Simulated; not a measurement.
# Ca4Ga6Co2, PBE: a self-consistent calculation at fixed positions

Program: an electronic-structure code (development build), plane waves with its own PAW datasets. The cell is a known structure type with other elements put in, then strained and with its atoms displaced. It was generated, and needn't be a real material.

## Input

Lengths are in Å, energies in eV and positions fractional. Keys for the starting density, mixing and convergence are left out.

```yaml
crystal:
  lattice:
    - [-4.131958, 7.141784, 0.000314]
    - [4.129403, -0.001287, 4.290614]
    - [4.129321, 7.140261, -0.002064]
  atoms:
    - { symbol: Ca, position: [0.24014, 0.453482, 0.782506] }
    - { symbol: Ca, position: [0.705894, 0.507207, 0.301815] }
    - { symbol: Ca, position: [0.242681, 0.465025, 0.252983] }
    - { symbol: Ca, position: [0.745447, 0.510172, 0.747092] }
    - { symbol: Ga, position: [0.801006, 0.95815, 0.339291] }
    - { symbol: Ga, position: [0.1503, 0.008634, 0.684396] }
    - { symbol: Ga, position: [0.707928, 0.034018, 0.117268] }
    - { symbol: Ga, position: [0.337338, 0.03034, 0.833116] }
    - { symbol: Ga, position: [0.243184, 0.073167, 0.091311] }
    - { symbol: Ga, position: [0.860091, 0.03055, 0.834495] }
    - { symbol: Co, position: [0.692663, 0.042011, 0.647752] }
    - { symbol: Co, position: [0.35874, 0.037816, 0.29745] }
kpoints:
  mp_grid: { grid: [4, 4, 4], shift: [0.5, 0.0, 0.5] }
magnetization:
  spin_polarized: false
scf:
  occupations: { method: fermi_dirac }
  lower_state_search: "off"
hamiltonian:
  pseudopotentials: { kind: paw }
  xc: pbe
basis:
  ecutwfc: 420
```

## Result

- Free energy: -40216.3198 eV per cell, -3351.3600 eV per atom (its zero depends on the PAW datasets)
- Energy extrapolated to zero smearing: -40216.1342 eV per cell
- Valence electrons: 152
- k-points at the start of the run: 32
- Spin: not polarised

Electrons near each atom are the smooth valence density's integral over a sphere (radii in Å: Ca 1.40, Ga 1.40, Co 1.39). The spheres may overlap, only waves up to 11 Å⁻¹ are summed, and the values aren't ionic charges.

| Atom | Electrons |
|---|---|
| Ca 1 | 8.54 |
| Ca 2 | 8.52 |
| Ca 3 | 8.43 |
| Ca 4 | 8.49 |
| Ga 5 | 12.20 |
| Ga 6 | 12.36 |
| Ga 7 | 12.62 |
| Ga 8 | 12.62 |
| Ga 9 | 12.60 |
| Ga 10 | 12.71 |
| Co 11 | 16.46 |
| Co 12 | 16.48 |

Long-wave Fourier components of the smooth valence density, as its integral over the cell times exp(-iG·r), in electrons:

| h k l | d, Å | Re | Im |
|---|---|---|---|
| 1 0 1 | 7.141 | -2.84 | -0.33 |
| 1 0 0 | 5.496 | -7.65 | 2.46 |
| 0 0 1 | 5.495 | 3.94 | 4.60 |
| 1 -1 0 | 5.494 | 6.16 | -1.20 |
| 0 1 1 | 5.492 | 8.33 | -1.76 |
| 0 1 0 | 4.292 | 62.2 | -19.1 |
| 1 -1 -1 | 4.131 | 6.19 | -3.09 |
| 2 0 1 | 3.718 | 6.45 | 11.1 |
| 2 -1 1 | 3.718 | 9.75 | 5.52 |
| 1 0 2 | 3.718 | 7.89 | 5.74 |
| 1 1 2 | 3.717 | 12.4 | -1.37 |
| 1 -1 1 | 3.679 | -2.00 | -1.26 |
| 1 1 1 | 3.678 | -1.85 | 9.99 |
| 2 -1 0 | 3.576 | -23.6 | 6.91 |

This state isn't known to be the ground state.
